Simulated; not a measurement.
# Ti2B2O6, a composed functional: a self-consistent calculation at fixed positions

Program: an electronic-structure code (development build), plane waves with its own PAW datasets. The cell is a known structure type with other elements put in, at an estimated volume. It was generated, and needn't be a real material.

## Input

Lengths are in Å, energies in eV and positions fractional. Keys for the starting density, mixing and convergence are left out.

```yaml
crystal:
  lattice:
    - [2.19837149, 3.8076846, 0.0]
    - [-2.19837149, 3.8076846, 0.0]
    - [0.0, -2.5384564, 4.5527054]
  atoms:
    - { symbol: Ti, position: [0.0, 0.0, 0.0] }
    - { symbol: Ti, position: [0.5, 0.5, 0.5] }
    - { symbol: B, position: [0.25, 0.25, 0.75] }
    - { symbol: B, position: [0.75, 0.75, 0.25] }
    - { symbol: O, position: [0.55172, 0.94828, 0.75] }
    - { symbol: O, position: [0.25, 0.55172, 0.75] }
    - { symbol: O, position: [0.94828, 0.25, 0.75] }
    - { symbol: O, position: [0.44828, 0.05172, 0.25] }
    - { symbol: O, position: [0.75, 0.44828, 0.25] }
    - { symbol: O, position: [0.05172, 0.75, 0.25] }
kpoints:
  mp_grid: { grid: [5, 5, 4], shift: [0.0, 0.0, 0.0] }
magnetization:
  spin_polarized: false
scf:
  occupations: { method: fermi_dirac }
  lower_state_search: "off"
hamiltonian:
  pseudopotentials: { kind: paw }
  xc:
    exchange: { pbe: { weight: 1.0, kappa: 1.229, mu: 0.2693 } }
    correlation: pbesol
basis:
  ecutwfc: 420
```

## Result

- Free energy: -8813.9891 eV per cell, -881.3989 eV per atom (its zero depends on the PAW datasets)
- Energy extrapolated to zero smearing: -8813.8590 eV per cell
- Valence electrons: 66
- k-points at the start of the run: 33
- Spin: not polarised

Electrons near each atom are the smooth valence density's integral over a sphere (radii in Å: Ti 1.40, B 1.15, O 0.95). The spheres may overlap, only waves up to 11 Å⁻¹ are summed, and the values aren't ionic charges.

| Atom | Electrons |
|---|---|
| Ti 1 | 12.53 |
| Ti 2 | 12.53 |
| B 3 | 6.07 |
| B 4 | 6.07 |
| O 5 | 6.11 |
| O 6 | 6.11 |
| O 7 | 6.11 |
| O 8 | 6.11 |
| O 9 | 6.11 |
| O 10 | 6.11 |

Long-wave Fourier components of the smooth valence density, as its integral over the cell times exp(-iG·r), in electrons:

| h k l | d, Å | Re | Im |
|---|---|---|---|
| 0 1 -1 | 3.326 | 9.48 | 0.00 |
| 1 1 0 | 3.326 | 9.48 | 0.00 |
| 1 0 -1 | 3.326 | 9.48 | 0.00 |
| 0 1 1 | 2.542 | 17.5 | 0.00 |
| 1 1 -2 | 2.542 | 17.5 | 0.00 |
| 1 0 1 | 2.542 | 17.5 | 0.00 |
| 0 0 2 | 2.276 | -12.0 | 0.00 |
| 1 2 -1 | 2.198 | 2.15 | 0.00 |
| 1 -1 0 | 2.198 | 2.15 | 0.00 |
| 2 1 -1 | 2.198 | 2.15 | 0.00 |
| 1 2 0 | 1.980 | -15.4 | 0.00 |
| 1 2 -2 | 1.980 | 15.4 | 0.00 |
| 1 -1 1 | 1.980 | -15.4 | 0.00 |
| 1 -1 -1 | 1.980 | 15.4 | 0.00 |

This state isn't known to be the ground state.
